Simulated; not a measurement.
# Se4GaCu, a composed functional: a self-consistent calculation at fixed positions

Program: an electronic-structure code (development build), plane waves with its own PAW datasets. The cell is a known structure type with other elements put in, at an estimated volume. It was generated, and needn't be a real material.

## Input

Lengths are in Å, energies in eV and positions fractional. Keys for the starting density, mixing and convergence are left out.

```yaml
crystal:
  lattice:
    - [0.0, 5.39147, 0.0]
    - [5.39147, 0.0, 0.0]
    - [2.695735, 2.695735, -5.062043]
  atoms:
    - { symbol: Se, position: [0.63705, 0.62495, 0.24778] }
    - { symbol: Se, position: [0.37505, 0.88483, 0.75222] }
    - { symbol: Se, position: [0.11517, 0.12727, 0.24778] }
    - { symbol: Se, position: [0.87273, 0.36295, 0.75222] }
    - { symbol: Ga, position: [0.75, 0.25, 0.5] }
    - { symbol: Cu, position: [0.5, 0.5, 0.0] }
kpoints:
  mp_grid: { grid: [2, 2, 2], shift: [0, 0, 0] }
magnetization:
  spin_polarized: false
scf:
  occupations: { method: fermi_dirac, width: 0.0874 }
hamiltonian:
  pseudopotentials: { kind: paw }
  xc:
    exchange: pbe
    correlation: pbe
    exx: { coeff: 0.484, omega: 0.292 }
basis:
  ecutwfc: 420
```

## Result

The hybrid ran on the mesh above. Its free energy and density were then corrected to a 4×4×4 mesh, by adding the change that a PBE run showed between the two meshes.

- Free energy: -32292.8376 eV per cell, -5382.1396 eV per atom (its zero depends on the PAW datasets)
- Valence electrons: 96
- k-points at the start of the run: 4
- Spin: not polarised

Electrons near each atom are the smooth valence density's integral over a sphere (radii in Å: Se 1.40, Ga 1.40, Cu 1.40). The spheres may overlap, only waves up to 11 Å⁻¹ are summed, and the values aren't ionic charges.

| Atom | Electrons |
|---|---|
| Se 1 | 14.94 |
| Se 2 | 14.94 |
| Se 3 | 14.94 |
| Se 4 | 14.94 |
| Ga 5 | 12.71 |
| Cu 6 | 18.92 |

Long-wave Fourier components of the smooth valence density, as its integral over the cell times exp(-iG·r), in electrons:

| h k l | d, Å | Re | Im |
|---|---|---|---|
| 0 0 1 | 5.062 | 6.74 | 0.00 |
| 0 1 0 | 4.759 | -15.7 | -12.3 |
| 0 1 1 | 4.759 | -15.7 | 12.3 |
| 1 0 0 | 4.759 | -15.7 | 12.3 |
| 1 0 1 | 4.759 | -15.7 | -12.3 |
| 1 1 1 | 3.812 | 5.78 | 0.00 |
| 1 -1 0 | 3.812 | 5.78 | 0.00 |
| 1 1 0 | 3.045 | 23.8 | -43.6 |
| 1 1 2 | 3.045 | 23.8 | 43.6 |
| 1 -1 1 | 3.045 | 23.8 | -43.6 |
| 1 -1 -1 | 3.045 | 23.8 | 43.6 |
| 0 1 2 | 2.861 | -15.2 | -7.64 |
| 0 1 -1 | 2.861 | -15.2 | 7.64 |
| 1 0 2 | 2.861 | -15.2 | 7.64 |

This state isn't known to be the ground state.
